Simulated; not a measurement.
# Si2Cr4O8, PBE +U: a self-consistent calculation at fixed positions

Program: an electronic-structure code (development build), plane waves with its own PAW datasets. The cell is a known structure type with other elements put in, at an estimated volume. It was generated, and needn't be a real material.

## Input

Lengths are in Å, energies in eV and positions fractional. Keys for the starting density, mixing and convergence are left out.

```yaml
crystal:
  lattice:
    - [0.0, 3.9085428, 3.9085428]
    - [3.9085428, 0.0, 3.9085428]
    - [3.9085428, 3.9085428, 0.0]
  atoms:
    - { symbol: Si, position: [0.125, 0.125, 0.125] }
    - { symbol: Si, position: [0.875, 0.875, 0.875] }
    - { symbol: Cr, position: [0.5, 0.5, 0.5], spin: 3.0 }
    - { symbol: Cr, position: [0.0, 0.5, 0.5], spin: 3.0 }
    - { symbol: Cr, position: [0.5, 0.5, 0.0], spin: 3.0 }
    - { symbol: Cr, position: [0.5, 0.0, 0.5], spin: -3.0 }
    - { symbol: O, position: [0.2441, 0.2441, 0.2441] }
    - { symbol: O, position: [0.2323, 0.7559, 0.7559] }
    - { symbol: O, position: [0.2441, 0.2441, 0.7677] }
    - { symbol: O, position: [0.7559, 0.2323, 0.7559] }
    - { symbol: O, position: [0.7677, 0.2441, 0.2441] }
    - { symbol: O, position: [0.7559, 0.7559, 0.7559] }
    - { symbol: O, position: [0.2441, 0.7677, 0.2441] }
    - { symbol: O, position: [0.7559, 0.7559, 0.2323] }
kpoints:
  mp_grid: { grid: [4, 4, 4], shift: [0.0, 0.0, 0.0] }
magnetization:
  spin_polarized: true
scf:
  occupations: { method: fermi_dirac, width: 0.0247 }
hamiltonian:
  pseudopotentials: { kind: paw }
  xc: pbe
  hubbard:
    projectors: all-electron-ortho-atomic
    sites: [{ species: Cr, l: d, u_eff: 1.29 }]
basis:
  ecutwfc: 420
```

## Result

- Free energy: -19321.8064 eV per cell, -1380.1290 eV per atom (its zero depends on the PAW datasets)
- Energy extrapolated to zero smearing: -19321.8046 eV per cell
- Valence electrons: 112
- k-points at the start of the run: 36 (the crystal's symmetry wasn't imposed)
- Spin: collinear
- Total spin moment of the cell: about 2.0 μB

Electrons near each atom are the smooth valence density's integral over a sphere (radii in Å: Si 1.40, Cr 1.40, O 0.95). The spheres may overlap, only waves up to 11 Å⁻¹ are summed, and the values aren't ionic charges. The spin moments are the program's own, from other spheres that don't overlap.

| Atom | Electrons | Spin moment, μB |
|---|---|---|
| Si 1 | 7.59 | -0.01 |
| Si 2 | 7.59 | -0.01 |
| Cr 3 | 14.34 | 1.54 |
| Cr 4 | 14.34 | 1.54 |
| Cr 5 | 14.34 | 1.54 |
| Cr 6 | 14.28 | -2.82 |
| O 7 | 5.97 | 0.00 |
| O 8 | 5.97 | 0.00 |
| O 9 | 5.97 | 0.00 |
| O 10 | 5.96 | 0.01 |
| O 11 | 5.97 | 0.00 |
| O 12 | 5.97 | 0.00 |
| O 13 | 5.96 | 0.01 |
| O 14 | 5.97 | 0.00 |

Long-wave Fourier components of the smooth valence density, as its integral over the cell times exp(-iG·r), in electrons:

| h k l | d, Å | Re | Im |
|---|---|---|---|
| 0 0 1 | 4.513 | -17.6 | 0.00 |
| 0 1 0 | 4.513 | -17.7 | 0.00 |
| 1 0 0 | 4.513 | -17.6 | 0.00 |
| 1 1 1 | 4.513 | 17.6 | 0.00 |
| 0 1 1 | 3.909 | 0.06 | 0.00 |
| 1 0 1 | 3.909 | -0.06 | 0.00 |
| 1 1 0 | 3.909 | 0.06 | 0.00 |
| 0 1 -1 | 2.764 | 1.65 | 0.00 |
| 1 0 -1 | 2.764 | 1.77 | 0.00 |
| 1 1 2 | 2.764 | -1.77 | 0.00 |
| 1 2 1 | 2.764 | -1.65 | 0.00 |
| 1 -1 0 | 2.764 | 1.65 | 0.00 |
| 2 1 1 | 2.764 | -1.77 | 0.00 |
| 0 1 2 | 2.357 | -16.8 | 0.00 |

This state isn't known to be the ground state.
